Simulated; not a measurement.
# ZrCs2Cl6, PBEsol: a self-consistent calculation at fixed positions

Program: an electronic-structure code (development build), plane waves with its own PAW datasets. The cell is a known structure type with other elements put in, then strained and with its atoms displaced. It was generated, and needn't be a real material.

## Input

Lengths are in Å, energies in eV and positions fractional. Keys for the starting density, mixing and convergence are left out.

```yaml
crystal:
  lattice:
    - [0.004548, 4.894654, 4.900644]
    - [4.906824, -0.000376, 4.905568]
    - [4.904431, 4.897184, 0.002017]
  atoms:
    - { symbol: Zr, position: [0.994807, 0.981946, 0.015077] }
    - { symbol: Cs, position: [0.24034, 0.237773, 0.258899] }
    - { symbol: Cs, position: [0.763242, 0.768601, 0.713807] }
    - { symbol: Cl, position: [0.787097, 0.210754, 0.219932] }
    - { symbol: Cl, position: [0.277534, 0.79417, 0.228201] }
    - { symbol: Cl, position: [0.270011, 0.743221, 0.72656] }
    - { symbol: Cl, position: [0.770769, 0.225165, 0.78565] }
    - { symbol: Cl, position: [0.207591, 0.267408, 0.754856] }
    - { symbol: Cl, position: [0.746508, 0.782869, 0.219918] }
kpoints:
  mp_grid: { grid: [3, 3, 3], shift: [0.5, 0.0, 0.0] }
magnetization:
  spin_polarized: false
scf:
  occupations: { method: fermi_dirac }
  lower_state_search: "off"
hamiltonian:
  pseudopotentials: { kind: paw }
  xc: pbesol
basis:
  ecutwfc: 420
```

## Result

- Free energy: -21680.7424 eV per cell, -2408.9714 eV per atom (its zero depends on the PAW datasets)
- Energy extrapolated to zero smearing: -21680.7424 eV per cell
- Valence electrons: 72
- k-points at the start of the run: 14
- Spin: not polarised

Electrons near each atom are the smooth valence density's integral over a sphere (radii in Å: Zr 1.40, Cs 1.40, Cl 1.28). The spheres may overlap, only waves up to 11 Å⁻¹ are summed, and the values aren't ionic charges.

| Atom | Electrons |
|---|---|
| Zr 1 | 10.72 |
| Cs 2 | 6.71 |
| Cs 3 | 6.71 |
| Cl 4 | 6.45 |
| Cl 5 | 6.27 |
| Cl 6 | 6.23 |
| Cl 7 | 6.38 |
| Cl 8 | 6.28 |
| Cl 9 | 6.38 |

Long-wave Fourier components of the smooth valence density, as the integral over the cell of the density times exp(-iG·r), in electrons:

| h k l | d, Å | Re | Im |
|---|---|---|---|
| 0 1 0 | 5.662 | 14.8 | 0.96 |
| 1 1 1 | 5.661 | 9.88 | 0.74 |
| 0 0 1 | 5.658 | 11.1 | -0.82 |
| 1 0 0 | 5.654 | 12.1 | 0.22 |
| 0 1 1 | 4.903 | 8.76 | -5.96 |
| 1 1 0 | 4.902 | 7.89 | -0.84 |
| 1 0 1 | 4.896 | 8.33 | 3.01 |
| 1 2 1 | 3.469 | 5.82 | -2.67 |
| 1 1 2 | 3.465 | 6.71 | 1.96 |
| 0 1 -1 | 3.465 | 6.73 | 2.50 |
| 1 0 -1 | 3.464 | 6.40 | 1.63 |
| 1 -1 0 | 3.464 | 6.49 | 5.49 |
| 2 1 1 | 3.463 | 7.02 | 2.19 |
| 1 2 2 | 2.958 | 3.83 | -0.08 |

This state isn't known to be the ground state.
